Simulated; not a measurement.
# Hg4, PBE with spin-orbit coupling: a self-consistent calculation at fixed positions

Program: an electronic-structure code (development build), plane waves with its own PAW datasets. The cell is a crystal's, with a point defect. It was generated, and needn't be a real material.

## Input

Lengths are in Å, energies in eV and positions fractional. Keys for the starting density, mixing and convergence are left out.

```yaml
crystal:
  lattice:
    - [-2.995874, 3.016389, 2.967142]
    - [3.03811, -3.045406, 3.038396]
    - [3.061652, 3.111184, -2.99616]
  atoms:
    - { symbol: Hg, position: [0.483899, 0.511093, 0.514735] }
    - { symbol: Hg, position: [0.507771, 0.029819, 0.008049] }
    - { symbol: Hg, position: [0.983506, 0.96804, 0.481218] }
    - { symbol: Hg, position: [0.062909, 0.539786, 0.0417] }
kpoints:
  mp_grid: { grid: [4, 4, 4], shift: [0.5, 0.0, 0.0] }
magnetization:
  noncollinear: true
  spin_orbit: true
scf:
  occupations: { method: fermi_dirac }
hamiltonian:
  pseudopotentials: { kind: paw_fr }
  xc: pbe
basis:
  ecutwfc: 420
```

## Result

- Free energy: -55416.0498 eV per cell, -13854.0124 eV per atom (its zero depends on the PAW datasets)
- Energy extrapolated to zero smearing: -55416.0231 eV per cell
- Valence electrons: 80
- k-points at the start of the run: 32
- Spin: spinor wavefunctions, with every site's spin moment under 0.01 μB

Electrons near each atom are the smooth valence density's integral over a sphere (radii in Å: Hg 1.40). The spheres may overlap, only waves up to 11 Å⁻¹ are summed, and the values aren't ionic charges.

| Atom | Electrons |
|---|---|
| Hg 1 | 18.53 |
| Hg 2 | 18.52 |
| Hg 3 | 18.52 |
| Hg 4 | 18.54 |

Long-wave Fourier components of the smooth valence density, as its integral over the cell times exp(-iG·r), in electrons:

| h k l | d, Å | Re | Im |
|---|---|---|---|
| 0 0 1 | 4.370 | -0.38 | -5.27 |
| 0 1 -1 | 4.309 | -0.09 | -3.26 |
| 0 1 0 | 4.309 | -0.06 | 5.17 |
| 1 -1 0 | 4.276 | 0.01 | 1.24 |
| 1 0 0 | 4.268 | -1.19 | -5.21 |
| 1 0 -1 | 4.249 | -0.43 | 1.13 |
| 1 -1 1 | 3.063 | -49.7 | 2.66 |
| 1 -1 -1 | 3.049 | -49.5 | -4.44 |
| 1 1 -1 | 3.002 | -48.5 | 3.11 |
| 0 1 -2 | 2.511 | 0.42 | -5.33 |
| 0 1 1 | 2.511 | 1.45 | -2.30 |
| 1 0 1 | 2.506 | -1.88 | -7.59 |
| 1 0 -2 | 2.495 | 0.26 | -3.51 |
| 1 -2 1 | 2.487 | 0.31 | -1.04 |

This state isn't known to be the ground state.
